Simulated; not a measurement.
# Au7Sn2K4, r2SCAN: a self-consistent calculation at fixed positions

Program: an electronic-structure code (development build), plane waves with its own PAW datasets. The cell is a known structure type with other elements put in, then strained and with its atoms displaced. It was generated, and needn't be a real material.

## Input

Lengths are in Å, energies in eV and positions fractional. Keys for the starting density, mixing and convergence are left out.

```yaml
crystal:
  lattice:
    - [6.413618, 0.018507, 0.003906]
    - [-3.190781, 5.575161, 6.5e-05]
    - [-3.195905, 1.855533, 9.238239]
  atoms:
    - { symbol: Au, position: [0.820519, 0.24731, 0.745137] }
    - { symbol: Au, position: [0.787418, 0.856275, 0.777631] }
    - { symbol: Au, position: [0.215804, 0.209859, 0.779488] }
    - { symbol: Au, position: [0.193356, 0.813043, 0.218723] }
    - { symbol: Au, position: [0.819026, 0.791695, 0.225618] }
    - { symbol: Au, position: [0.199196, 0.217086, 0.227876] }
    - { symbol: Au, position: [0.973487, 0.978115, 0.997681] }
    - { symbol: Sn, position: [0.446933, 0.507215, 0.361417] }
    - { symbol: Sn, position: [0.57426, 0.517987, 0.617069] }
    - { symbol: K, position: [0.15466, 0.798128, 0.53912] }
    - { symbol: K, position: [0.83012, 0.219752, 0.420721] }
    - { symbol: K, position: [0.305938, 0.635532, 0.965873] }
    - { symbol: K, position: [0.707534, 0.294566, 0.054967] }
kpoints:
  mp_grid: { grid: [4, 4, 2], shift: [0.0, 0.5, 0.0] }
magnetization:
  spin_polarized: false
scf:
  occupations: { method: gaussian, width: 0.2492 }
  lower_state_search: "off"
hamiltonian:
  pseudopotentials: { kind: paw }
  xc: r2scan
basis:
  ecutwfc: 500
```

## Result

- Free energy: -110390.3860 eV per cell, -8491.5682 eV per atom (its zero depends on the PAW datasets)
- Energy extrapolated to zero smearing: -110390.3241 eV per cell
- Valence electrons: 197
- k-points at the start of the run: 16
- Spin: not polarised

Electrons near each atom are the smooth valence density's integral over a sphere (radii in Å: Au 1.40, Sn 1.40, K 1.40). The spheres may overlap, only waves up to 11 Å⁻¹ are summed, and the values aren't ionic charges.

| Atom | Electrons |
|---|---|
| Au 1 | 18.18 |
| Au 2 | 18.38 |
| Au 3 | 18.02 |
| Au 4 | 18.22 |
| Au 5 | 18.27 |
| Au 6 | 18.27 |
| Au 7 | 18.41 |
| Sn 8 | 12.81 |
| Sn 9 | 12.52 |
| K 10 | 7.85 |
| K 11 | 7.84 |
| K 12 | 7.86 |
| K 13 | 7.85 |

Long-wave Fourier components of the smooth valence density, as its integral over the cell times exp(-iG·r), in electrons:

| h k l | d, Å | Re | Im |
|---|---|---|---|
| 0 0 1 | 9.239 | 15.1 | -3.76 |
| 0 1 0 | 5.474 | 17.9 | -2.05 |
| 1 0 0 | 5.468 | 29.7 | 3.35 |
| 1 -1 -1 | 5.439 | 27.8 | 5.33 |
| 0 1 1 | 5.181 | 51.1 | 3.56 |
| 1 0 -1 | 5.170 | 51.2 | 0.06 |
| 1 -1 0 | 5.152 | 54.2 | 3.60 |
| 0 0 2 | 4.620 | -52.5 | -3.56 |
| 1 0 1 | 4.347 | -4.72 | -3.90 |
| 0 1 -1 | 4.347 | 2.06 | 0.70 |
| 1 -1 -2 | 4.330 | -7.10 | -8.73 |
| 0 1 2 | 3.936 | -2.68 | 8.47 |
| 1 0 -2 | 3.929 | -13.4 | 3.38 |
| 1 -1 1 | 3.923 | -7.30 | 0.97 |

This state isn't known to be the ground state.
